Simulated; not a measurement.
# C2O6H8, a composed functional: a self-consistent calculation at fixed positions

Program: an electronic-structure code (development build), plane waves with its own PAW datasets. The cell is a known structure type with other elements put in, then strained and with its atoms displaced. It was generated, and needn't be a real material.

## Input

Lengths are in Å, energies in eV and positions fractional. Keys for the starting density, mixing and convergence are left out.

```yaml
crystal:
  lattice:
    - [5.646352, -0.053674, -0.036477]
    - [-0.053674, 5.519338, -0.063414]
    - [-0.030362, -0.052784, 4.678721]
  atoms:
    - { symbol: C, position: [0.017395, 0.51778, 0.327872] }
    - { symbol: C, position: [0.4985, 0.003465, 0.657133] }
    - { symbol: O, position: [0.000868, 0.493223, 0.608988] }
    - { symbol: O, position: [0.506767, 0.988587, 0.407304] }
    - { symbol: O, position: [0.13243, 0.644015, 0.159639] }
    - { symbol: O, position: [0.657389, 0.845585, 0.819859] }
    - { symbol: O, position: [0.855752, 0.351588, 0.181373] }
    - { symbol: O, position: [0.337433, 0.129582, 0.804003] }
    - { symbol: H, position: [0.241847, 0.725709, 0.295855] }
    - { symbol: H, position: [0.766373, 0.735319, 0.706431] }
    - { symbol: H, position: [0.756818, 0.224561, 0.277094] }
    - { symbol: H, position: [0.259353, 0.265288, 0.711658] }
    - { symbol: H, position: [0.147389, 0.638392, 0.958117] }
    - { symbol: H, position: [0.641036, 0.883219, 0.033934] }
    - { symbol: H, position: [0.844927, 0.355629, 0.969478] }
    - { symbol: H, position: [0.368328, 0.157692, 0.03422] }
kpoints:
  mp_grid: { grid: [3, 3, 4], shift: [0.5, 0.5, 0.0] }
magnetization:
  spin_polarized: false
scf:
  occupations: { method: fermi_dirac }
  lower_state_search: "off"
hamiltonian:
  pseudopotentials: { kind: paw }
  xc: { exchange: r2scan, correlation: pbe }
basis:
  ecutwfc: 500
```

## Result

- Free energy: -4022.9479 eV per cell, -251.4342 eV per atom (its zero depends on the PAW datasets)
- Energy extrapolated to zero smearing: -4022.8212 eV per cell
- Valence electrons: 52
- k-points at the start of the run: 19
- Spin: not polarised

Electrons near each atom are the smooth valence density's integral over a sphere (radii in Å: C 1.06, O 0.95, H 0.66). The spheres may overlap, only waves up to 11 Å⁻¹ are summed, and the values aren't ionic charges.

| Atom | Electrons |
|---|---|
| C 1 | 5.65 |
| C 2 | 5.81 |
| O 3 | 5.88 |
| O 4 | 6.13 |
| O 5 | 6.41 |
| O 6 | 6.06 |
| O 7 | 6.14 |
| O 8 | 6.17 |
| H 9 | 0.99 |
| H 10 | 0.88 |
| H 11 | 0.92 |
| H 12 | 0.98 |
| H 13 | 1.05 |
| H 14 | 0.88 |
| H 15 | 0.96 |
| H 16 | 0.76 |

Long-wave Fourier components of the smooth valence density, as its integral over the cell times exp(-iG·r), in electrons:

| h k l | d, Å | Re | Im |
|---|---|---|---|
| 1 0 0 | 5.645 | 1.15 | 0.10 |
| 0 1 0 | 5.518 | 0.01 | 0.58 |
| 0 0 1 | 4.678 | -0.71 | 0.76 |
| 1 -1 0 | 3.985 | -23.2 | 0.38 |
| 1 1 0 | 3.908 | -24.0 | 0.01 |
| 1 0 -1 | 3.626 | 0.77 | 8.48 |
| 0 1 -1 | 3.609 | -0.80 | -8.29 |
| 1 0 1 | 3.579 | 1.88 | -8.18 |
| 0 1 1 | 3.528 | -0.99 | 9.08 |
| 1 -1 1 | 3.044 | 6.05 | 11.3 |
| 1 1 -1 | 3.037 | 5.39 | 11.9 |
| 1 -1 -1 | 3.023 | 5.01 | -12.0 |
| 1 1 1 | 2.962 | 7.35 | -11.0 |
| 2 0 0 | 2.823 | 5.17 | -0.96 |

This state isn't known to be the ground state.
